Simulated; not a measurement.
# Si4Ce4Te4, a composed functional +U: a self-consistent calculation at fixed positions

Program: an electronic-structure code (development build), plane waves with its own PAW datasets. The cell is a known structure type with other elements put in, at an estimated volume. It was generated, and needn't be a real material.

## Input

Lengths are in Å, energies in eV and positions fractional. Keys for the starting density, mixing and convergence are left out.

```yaml
crystal:
  lattice:
    - [17.960084, 0.0, 0.0]
    - [0.0, 4.105076, 0.0]
    - [0.0, 0.0, 4.118281]
  atoms:
    - { symbol: Si, position: [0.50068, 0.75, 0.2341] }
    - { symbol: Si, position: [0.99932, 0.25, 0.7341] }
    - { symbol: Si, position: [0.00068, 0.75, 0.2659] }
    - { symbol: Si, position: [0.49932, 0.25, 0.7659] }
    - { symbol: Ce, position: [0.36143, 0.25, 0.2639] }
    - { symbol: Ce, position: [0.13857, 0.75, 0.7639] }
    - { symbol: Ce, position: [0.86143, 0.25, 0.2361] }
    - { symbol: Ce, position: [0.63857, 0.75, 0.7361] }
    - { symbol: Te, position: [0.18658, 0.25, 0.2639] }
    - { symbol: Te, position: [0.31342, 0.75, 0.7639] }
    - { symbol: Te, position: [0.68658, 0.25, 0.2361] }
    - { symbol: Te, position: [0.81342, 0.75, 0.7361] }
kpoints:
  mp_grid: { grid: [1, 5, 5], shift: [0.5, 0.0, 0.5] }
magnetization:
  spin_polarized: false
scf:
  occupations: { method: fermi_dirac, width: 0.0936 }
hamiltonian:
  pseudopotentials: { kind: paw }
  xc: { exchange: r2scan, correlation: pbe }
  hubbard:
    projectors: all-electron-ortho-atomic
    sites: [{ species: Te, l: p, u_eff: 6.97 }]
basis:
  ecutwfc: 500
```

## Result

- Free energy: -56884.4040 eV per cell, -4740.3670 eV per atom (its zero depends on the PAW datasets)
- Energy extrapolated to zero smearing: -56884.1718 eV per cell
- Valence electrons: 128
- k-points at the start of the run: 9
- Spin: not polarised

Electrons near each atom are the smooth valence density's integral over a sphere (radii in Å: Si 1.40, Ce 1.40, Te 1.40). The spheres may overlap, only waves up to 11 Å⁻¹ are summed, and the values aren't ionic charges.

| Atom | Electrons |
|---|---|
| Si 1 | 2.98 |
| Si 2 | 2.98 |
| Si 3 | 2.98 |
| Si 4 | 2.98 |
| Ce 5 | 9.23 |
| Ce 6 | 9.23 |
| Ce 7 | 9.23 |
| Ce 8 | 9.23 |
| Te 9 | 14.51 |
| Te 10 | 14.51 |
| Te 11 | 14.51 |
| Te 12 | 14.51 |

Eigenvalues of the Hubbard occupation matrices (for one spin):

- Te 9 5p: 0.77 0.77 0.79
- Te 10 5p: 0.77 0.77 0.79
- Te 11 5p: 0.77 0.77 0.79
- Te 12 5p: 0.77 0.77 0.79

Long-wave Fourier components of the smooth valence density, as its integral over the cell times exp(-iG·r), in electrons:

| h k l | d, Å | Re | Im |
|---|---|---|---|
| 2 0 0 | 8.980 | -35.0 | 0.00 |
| 4 0 0 | 4.490 | -20.2 | 0.00 |
| 1 0 1 | 4.014 | -0.91 | 0.00 |
| 1 0 -1 | 4.014 | -0.91 | 0.00 |
| 2 0 1 | 3.743 | -8.09 | 0.00 |
| 2 0 -1 | 3.743 | 8.09 | 0.00 |
| 2 1 0 | 3.733 | -8.01 | 0.00 |
| 2 -1 0 | 3.733 | 8.01 | 0.00 |
| 3 0 1 | 3.393 | 1.21 | 0.00 |
| 3 0 -1 | 3.393 | 1.21 | 0.00 |
| 4 0 1 | 3.035 | 32.2 | 0.00 |
| 4 0 -1 | 3.035 | -32.2 | 0.00 |
| 4 1 0 | 3.030 | 32.4 | 0.00 |
| 4 -1 0 | 3.030 | -32.4 | 0.00 |

This state isn't known to be the ground state.
